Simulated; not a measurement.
# Er2Br2, PBE +U: a self-consistent calculation at fixed positions

Program: an electronic-structure code (development build), plane waves with its own PAW datasets. The cell is a known structure type with other elements put in, at an estimated volume. It was generated, and needn't be a real material.

## Input

Lengths are in Å, energies in eV and positions fractional. Keys for the starting density, mixing and convergence are left out.

```yaml
crystal:
  lattice:
    - [0.0, 2.90079235, 2.90079235]
    - [5.80158471, 0.0, 5.80158471]
    - [2.90079235, 2.90079235, 0.0]
  atoms:
    - { symbol: Er, position: [0.0, 0.0, 0.0], spin: 3.0 }
    - { symbol: Er, position: [0.0, 0.5, 0.0], spin: 3.0 }
    - { symbol: Br, position: [0.5, 0.25, 0.5] }
    - { symbol: Br, position: [0.5, 0.75, 0.5] }
kpoints:
  mp_grid: { grid: [5, 3, 5], shift: [0.5, 0.5, 0.5] }
magnetization:
  spin_polarized: true
scf:
  occupations: { method: fermi_dirac }
hamiltonian:
  pseudopotentials: { kind: paw }
  xc: pbe
  hubbard:
    projectors: all-electron-ortho-atomic
    sites: [{ species: Er, l: f, u_eff: 5.83 }]
basis:
  ecutwfc: 420
```

## Result

- Free energy: -29743.7439 eV per cell, -7435.9360 eV per atom (its zero depends on the PAW datasets)
- Energy extrapolated to zero smearing: -29743.7008 eV per cell
- Valence electrons: 58
- k-points at the start of the run: 38 (the crystal's symmetry wasn't imposed)
- Spin: collinear
- Total spin moment of the cell: about 4.3 μB

Electrons near each atom are the smooth valence density's integral over a sphere (radii in Å: Er 1.40, Br 1.40). The spheres may overlap, only waves up to 11 Å⁻¹ are summed, and the values aren't ionic charges. The spin moments are the program's own, from other spheres that don't overlap.

| Atom | Electrons | Spin moment, μB |
|---|---|---|
| Er 1 | 20.17 | 2.05 |
| Er 2 | 20.17 | 2.05 |
| Br 3 | 6.24 | 0.00 |
| Br 4 | 6.24 | 0.00 |

Long-wave Fourier components of the smooth valence density, as its integral over the cell times exp(-iG·r), in electrons:

| h k l | d, Å | Re | Im |
|---|---|---|---|
| 0 2 0 | 3.349 | 24.5 | 0.00 |
| 1 2 1 | 3.349 | 24.5 | 0.00 |
| 0 0 1 | 3.349 | 24.5 | 0.00 |
| 1 0 0 | 3.349 | 24.5 | 0.00 |
| 0 2 1 | 2.901 | 34.0 | 0.00 |
| 1 2 0 | 2.901 | 34.0 | 0.00 |
| 1 0 1 | 2.901 | 34.0 | 0.00 |
| 1 4 1 | 2.051 | 23.1 | 0.00 |
| 0 2 -1 | 2.051 | 23.1 | 0.00 |
| 1 -2 0 | 2.051 | 23.1 | 0.00 |
| 1 0 -1 | 2.051 | 23.1 | 0.00 |
| 1 2 2 | 2.051 | 23.1 | 0.00 |
| 2 2 1 | 2.051 | 23.1 | 0.00 |
| 1 3 2 | 1.961 | -0.02 | 0.00 |

This state isn't known to be the ground state. An open f shell has many self-consistent states, and a run often ends in a higher one.
